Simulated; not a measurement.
# CeSn2Ni2, ωPBEh: a self-consistent calculation at fixed positions

Program: an electronic-structure code (development build), plane waves with its own PAW datasets. The cell is a crystal's, with a point defect. It was generated, and needn't be a real material.

## Input

Lengths are in Å, energies in eV and positions fractional. Keys for the starting density, mixing and convergence are left out.

```yaml
crystal:
  lattice:
    - [0.042465, 4.562898, 0.020042]
    - [4.495883, 0.042465, -0.043809]
    - [2.319244, 2.279775, -5.041673]
  atoms:
    - { symbol: Ce, position: [0.997688, 0.001798, 0.001806] }
    - { symbol: Sn, position: [0.377957, 0.372477, 0.263126] }
    - { symbol: Ni, position: [0.63455, 0.621207, 0.740392] }
    - { symbol: Ni, position: [0.751064, 0.238483, 0.501703] }
    - { symbol: Sn, position: [0.233977, 0.74903, 0.513829] }
kpoints:
  mp_grid: { grid: [3, 3, 2], shift: [0, 0, 0] }
magnetization:
  spin_polarized: false
scf:
  occupations: { method: fermi_dirac }
hamiltonian:
  pseudopotentials: { kind: paw }
  xc: wpbeh
basis:
  ecutwfc: 420
```

## Result

The hybrid ran on the mesh above. Its free energy and density were then corrected to a 4×5×4 mesh, by adding the change that a PBE run showed between the two meshes.

- Free energy: -30300.8088 eV per cell, -6060.1618 eV per atom (its zero depends on the PAW datasets)
- Valence electrons: 76
- k-points at the start of the run: 10
- Spin: not polarised

Electrons near each atom are the smooth valence density's integral over a sphere (radii in Å: Ce 1.40, Sn 1.40, Ni 1.38). The spheres may overlap, only waves up to 11 Å⁻¹ are summed, and the values aren't ionic charges.

| Atom | Electrons |
|---|---|
| Ce 1 | 9.12 |
| Sn 2 | 12.58 |
| Ni 3 | 17.68 |
| Ni 4 | 17.61 |
| Sn 5 | 12.57 |

Long-wave Fourier components of the smooth valence density, as the integral over the cell of the density times exp(-iG·r), in electrons:

| h k l | d, Å | Re | Im |
|---|---|---|---|
| 0 0 1 | 5.029 | -21.2 | 6.07 |
| 1 0 0 | 4.169 | -9.65 | 9.92 |
| 1 0 1 | 4.140 | -11.0 | -8.30 |
| 0 1 1 | 4.134 | -11.7 | 0.95 |
| 0 1 0 | 4.074 | -10.5 | -1.94 |
| 1 1 1 | 3.232 | 4.96 | -1.40 |
| 1 -1 0 | 3.172 | 4.84 | -1.06 |
| 1 1 2 | 2.729 | 21.9 | 5.62 |
| 1 0 -1 | 2.713 | 18.1 | -2.49 |
| 0 1 2 | 2.713 | 22.0 | -9.16 |
| 1 1 0 | 2.710 | 23.5 | -3.89 |
| 1 -1 -1 | 2.708 | 21.7 | -4.85 |
| 1 0 2 | 2.690 | 19.1 | 1.14 |
| 0 1 -1 | 2.662 | 18.2 | 9.74 |

This state isn't known to be the ground state. Spin polarisation was switched off, and a magnetic state may lie much lower.
